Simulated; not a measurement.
# Cs2Mn2Cl4, r2SCAN: a self-consistent calculation at fixed positions

Program: an electronic-structure code (development build), plane waves with its own PAW datasets. The cell is a known structure type with other elements put in, at an estimated volume. It was generated, and needn't be a real material.

## Input

Lengths are in Å, energies in eV and positions fractional. Keys for the starting density, mixing and convergence are left out.

```yaml
crystal:
  lattice:
    - [0.0, 4.362562, 0.0]
    - [9.484453, -2.181281, 0.0]
    - [0.0, 0.0, -5.670368]
  atoms:
    - { symbol: Cs, position: [0.583, 0.166, 0.75] }
    - { symbol: Cs, position: [0.417, 0.834, 0.25] }
    - { symbol: Mn, position: [0.2, 0.4, 0.25] }
    - { symbol: Mn, position: [0.8, 0.6, 0.75] }
    - { symbol: Cl, position: [0.929, 0.858, 0.75] }
    - { symbol: Cl, position: [0.071, 0.142, 0.25] }
    - { symbol: Cl, position: [0.22, 0.44, 0.75] }
    - { symbol: Cl, position: [0.78, 0.56, 0.25] }
kpoints:
  mp_grid: { grid: [4, 2, 3], shift: [0.0, 0.0, 0.5] }
magnetization:
  spin_polarized: false
scf:
  occupations: { method: fermi_dirac }
  lower_state_search: "off"
hamiltonian:
  pseudopotentials: { kind: paw }
  xc: r2scan
basis:
  ecutwfc: 500
```

## Result

- Free energy: -23517.8080 eV per cell, -2939.7260 eV per atom (its zero depends on the PAW datasets)
- Energy extrapolated to zero smearing: -23517.7815 eV per cell
- Valence electrons: 76
- k-points at the start of the run: 12
- Spin: not polarised

Electrons near each atom are the smooth valence density's integral over a sphere (radii in Å: Cs 1.40, Mn 1.40, Cl 1.28). The spheres may overlap, only waves up to 11 Å⁻¹ are summed, and the values aren't ionic charges.

| Atom | Electrons |
|---|---|
| Cs 1 | 6.69 |
| Cs 2 | 6.69 |
| Mn 3 | 13.94 |
| Mn 4 | 13.94 |
| Cl 5 | 6.24 |
| Cl 6 | 6.24 |
| Cl 7 | 6.21 |
| Cl 8 | 6.21 |

Long-wave Fourier components of the smooth valence density, as its integral over the cell times exp(-iG·r), in electrons:

| h k l | d, Å | Re | Im |
|---|---|---|---|
| 0 1 0 | 9.485 | -19.2 | 0.00 |
| 0 1 1 | 4.867 | -9.82 | 0.00 |
| 0 1 -1 | 4.867 | 9.82 | 0.00 |
| 0 2 0 | 4.742 | 7.90 | 0.00 |
| 1 0 0 | 4.252 | 9.96 | 0.00 |
| 1 -1 0 | 4.252 | 9.96 | 0.00 |
| 0 2 1 | 3.638 | 14.3 | 0.00 |
| 0 2 -1 | 3.638 | -14.3 | 0.00 |
| 1 1 0 | 3.591 | -21.1 | 0.00 |
| 1 -2 0 | 3.591 | -21.1 | 0.00 |
| 1 0 1 | 3.402 | -20.4 | 0.00 |
| 1 0 -1 | 3.402 | 20.4 | 0.00 |
| 1 -1 1 | 3.402 | 20.4 | 0.00 |
| 1 -1 -1 | 3.402 | -20.4 | 0.00 |

This state isn't known to be the ground state.
